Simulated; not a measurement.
# Sb3MnHf2, a composed functional: a self-consistent calculation at fixed positions

Program: an electronic-structure code (development build), plane waves with its own PAW datasets. The cell is a known structure type with other elements put in, at an estimated volume. It was generated, and needn't be a real material.

## Input

Lengths are in Å, energies in eV and positions fractional. Keys for the starting density, mixing and convergence are left out.

```yaml
crystal:
  lattice:
    - [3.903742, 0.0, 0.0]
    - [0.0, 3.903742, 0.0]
    - [0.0, 0.0, 8.555561]
  atoms:
    - { symbol: Sb, position: [0.5, 0.5, 0.0] }
    - { symbol: Mn, position: [0.0, 0.0, 0.0], spin: 4.5 }
    - { symbol: Hf, position: [0.0, 0.5, 0.734] }
    - { symbol: Hf, position: [0.5, 0.0, 0.266] }
    - { symbol: Sb, position: [0.0, 0.5, 0.382] }
    - { symbol: Sb, position: [0.5, 0.0, 0.618] }
kpoints:
  mp_grid: { grid: [3, 3, 1], shift: [0, 0, 0] }
magnetization:
  spin_polarized: true
scf:
  occupations: { method: gaussian, width: 0.2719 }
hamiltonian:
  pseudopotentials: { kind: paw }
  xc: { exchange: pbesol, correlation: pbesol, exx: { coeff: 0.08 } }
basis:
  ecutwfc: 420
```

## Result

The hybrid ran on the mesh above. Its free energy and density were then corrected to a 5×5×2 mesh, by adding the change that a PBEsol run showed between the two meshes.

- Free energy: -54338.0044 eV per cell, -9056.3341 eV per atom (its zero depends on the PAW datasets)
- Valence electrons: 112
- k-points at the start of the run: 3
- Spin: collinear
- Total spin moment of the cell: about 5.6 μB

Electrons near each atom are the smooth valence density's integral over a sphere (radii in Å: Sb 1.40, Mn 1.40, Hf 1.40). The spheres may overlap, only waves up to 11 Å⁻¹ are summed, and the values aren't ionic charges. The spin moments are the program's own, from other spheres that don't overlap.

| Atom | Electrons | Spin moment, μB |
|---|---|---|
| Sb 1 | 13.39 | 0.02 |
| Mn 2 | 14.20 | 4.09 |
| Hf 3 | 23.98 | 0.14 |
| Hf 4 | 23.98 | 0.14 |
| Sb 5 | 13.27 | 0.04 |
| Sb 6 | 13.27 | 0.04 |

Long-wave Fourier components of the smooth valence density, as its integral over the cell times exp(-iG·r), in electrons:

| h k l | d, Å | Re | Im |
|---|---|---|---|
| 0 0 1 | 8.556 | 2.68 | 0.00 |
| 0 0 2 | 4.278 | -15.4 | 0.00 |
| 0 1 0 | 3.904 | 1.03 | 0.00 |
| 1 0 0 | 3.904 | 1.03 | 0.00 |
| 0 1 1 | 3.551 | 1.19 | -24.5 |
| 0 1 -1 | 3.551 | 1.19 | 24.5 |
| 1 0 1 | 3.551 | 1.19 | 24.5 |
| 1 0 -1 | 3.551 | 1.19 | -24.5 |
| 0 1 2 | 2.884 | 1.45 | -10.4 |
| 0 1 -2 | 2.884 | 1.45 | 10.4 |
| 1 0 2 | 2.884 | 1.45 | 10.4 |
| 1 0 -2 | 2.884 | 1.45 | -10.4 |
| 0 0 3 | 2.852 | 38.9 | 0.00 |
| 1 1 0 | 2.760 | -31.1 | 0.00 |

This state isn't known to be the ground state.
